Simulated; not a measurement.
# O4Pa4, a composed functional +U: a self-consistent calculation at fixed positions

Program: an electronic-structure code (development build), plane waves with its own PAW datasets. The cell is strained, with displaced atoms. It was generated, and needn't be a real material.

## Input

Lengths are in Å, energies in eV and positions fractional. Keys for the starting density, mixing and convergence are left out.

```yaml
crystal:
  lattice:
    - [0.001788, 0.098455, 4.836532]
    - [4.993388, -0.046478, 0.001788]
    - [2.45111, 4.928012, 2.517615]
  atoms:
    - { symbol: O, position: [0.000402, 0.003624, 0.986488] }
    - { symbol: O, position: [0.493589, 0.495545, 0.002642] }
    - { symbol: O, position: [0.746957, 0.245542, 0.50249] }
    - { symbol: O, position: [0.23959, 0.752822, 0.506023] }
    - { symbol: Pa, position: [0.242883, 0.243945, 0.50021] }
    - { symbol: Pa, position: [0.754819, 0.754712, 0.494929] }
    - { symbol: Pa, position: [0.493465, 0.990805, 0.000995] }
    - { symbol: Pa, position: [0.9994, 0.495875, 0.008004] }
kpoints:
  mp_grid: { grid: [4, 4, 4], shift: [0.0, 0.0, 0.0] }
magnetization:
  spin_polarized: false
scf:
  occupations: { method: methfessel_paxton, width: 0.0396 }
  lower_state_search: "off"
hamiltonian:
  pseudopotentials: { kind: paw }
  xc: { exchange: r2scan, correlation: pbesol }
  hubbard:
    projectors: all-electron-ortho-atomic
    sites: [{ species: Pa, l: f, u_eff: 6.04 }]
basis:
  ecutwfc: 500
```

## Result

- Free energy: -56968.3303 eV per cell, -7121.0413 eV per atom (its zero depends on the PAW datasets)
- Energy extrapolated to zero smearing: -56968.3305 eV per cell
- Valence electrons: 76
- k-points at the start of the run: 36
- Spin: not polarised

Electrons near each atom are the smooth valence density's integral over a sphere (radii in Å: O 0.95, Pa 1.40). The spheres may overlap, only waves up to 11 Å⁻¹ are summed, and the values aren't ionic charges.

| Atom | Electrons |
|---|---|
| O 1 | 5.83 |
| O 2 | 5.83 |
| O 3 | 5.84 |
| O 4 | 5.83 |
| Pa 5 | 9.78 |
| Pa 6 | 9.77 |
| Pa 7 | 9.78 |
| Pa 8 | 9.77 |

Eigenvalues of the Hubbard occupation matrices (for one spin):

- Pa 5 5f: 0.03 0.04 0.04 0.09 0.10 0.11 0.17
- Pa 6 5f: 0.03 0.03 0.04 0.08 0.10 0.11 0.18
- Pa 7 5f: 0.03 0.03 0.04 0.09 0.10 0.11 0.18
- Pa 8 5f: 0.03 0.04 0.04 0.09 0.10 0.11 0.17

Long-wave Fourier components of the smooth valence density, as the integral over the cell of the density times exp(-iG·r), in electrons:

| h k l | d, Å | Re | Im |
|---|---|---|---|
| 0 0 1 | 4.898 | -0.02 | -0.13 |
| 0 1 0 | 4.483 | 0.78 | 0.01 |
| 0 1 1 | 4.415 | -0.64 | 0.87 |
| 1 0 1 | 4.406 | -0.48 | -0.36 |
| 1 0 0 | 4.267 | 0.83 | -0.49 |
| 1 1 1 | 3.475 | -0.01 | 0.21 |
| 1 -1 0 | 3.470 | 0.02 | 0.06 |
| 1 -1 1 | 2.890 | 0.27 | 0.78 |
| 1 1 2 | 2.856 | 0.62 | 0.30 |
| 1 1 0 | 2.813 | 1.08 | -0.02 |
| 1 -1 -1 | 2.777 | 1.37 | 0.42 |
| 1 0 2 | 2.758 | -0.05 | 0.18 |
| 0 1 -1 | 2.757 | -0.51 | -0.69 |
| 0 1 2 | 2.710 | 0.33 | 1.05 |

A later search on this cell and these settings reached a state 46 meV per atom lower, so the state above isn't the ground state.
